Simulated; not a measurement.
# F2Mg2K, PBE: a self-consistent calculation at fixed positions

Program: an electronic-structure code (development build), plane waves with its own PAW datasets. The cell is a known structure type with other elements put in, at an estimated volume. It was generated, and needn't be a real material.

## Input

Lengths are in Å, energies in eV and positions fractional. Keys for the starting density, mixing and convergence are left out.

```yaml
crystal:
  lattice:
    - [2.136145, 3.699909, 0.0]
    - [-2.136145, 3.699909, 0.0]
    - [0.0, 0.0, 7.225972]
  atoms:
    - { symbol: F, position: [0.3333, 0.3334, 0.2641] }
    - { symbol: F, position: [0.6667, 0.6666, 0.7359] }
    - { symbol: Mg, position: [0.3333, 0.3334, 0.6274] }
    - { symbol: Mg, position: [0.6667, 0.6666, 0.3726] }
    - { symbol: K, position: [0.0, 0.0, 0.0] }
kpoints:
  mp_grid: { grid: [5, 5, 3], shift: [0.0, 0.0, 0.5] }
magnetization:
  spin_polarized: false
scf:
  occupations: { method: fermi_dirac }
  lower_state_search: "off"
hamiltonian:
  pseudopotentials: { kind: paw }
  xc: pbe
basis:
  ecutwfc: 420
```

## Result

- Free energy: -7003.4878 eV per cell, -1400.6976 eV per atom (its zero depends on the PAW datasets)
- Energy extrapolated to zero smearing: -7003.4600 eV per cell
- Valence electrons: 43
- k-points at the start of the run: 24
- Spin: not polarised

Electrons near each atom are the smooth valence density's integral over a sphere (radii in Å: F 0.96, Mg 1.40, K 1.40). The spheres may overlap, only waves up to 11 Å⁻¹ are summed, and the values aren't ionic charges.

| Atom | Electrons |
|---|---|
| F 1 | 6.62 |
| F 2 | 6.62 |
| Mg 3 | 8.71 |
| Mg 4 | 8.71 |
| K 5 | 7.82 |

Long-wave Fourier components of the smooth valence density, as its integral over the cell times exp(-iG·r), in electrons:

| h k l | d, Å | Re | Im |
|---|---|---|---|
| 0 0 1 | 7.226 | -6.18 | 0.00 |
| 0 1 0 | 3.700 | -7.74 | 0.00 |
| 1 1 0 | 3.700 | -7.73 | 0.00 |
| 1 0 0 | 3.700 | -7.73 | 0.00 |
| 0 0 2 | 3.613 | -6.34 | 0.00 |
| 0 1 1 | 3.293 | 10.1 | 0.00 |
| 0 1 -1 | 3.293 | 11.9 | 0.00 |
| 1 1 1 | 3.293 | 11.9 | 0.00 |
| 1 1 -1 | 3.293 | 10.1 | 0.00 |
| 1 0 1 | 3.293 | 10.1 | 0.00 |
| 1 0 -1 | 3.293 | 11.9 | 0.00 |
| 0 1 2 | 2.585 | -0.48 | 0.00 |
| 0 1 -2 | 2.585 | 19.4 | 0.00 |
| 1 1 2 | 2.585 | 19.4 | 0.00 |

This state isn't known to be the ground state.
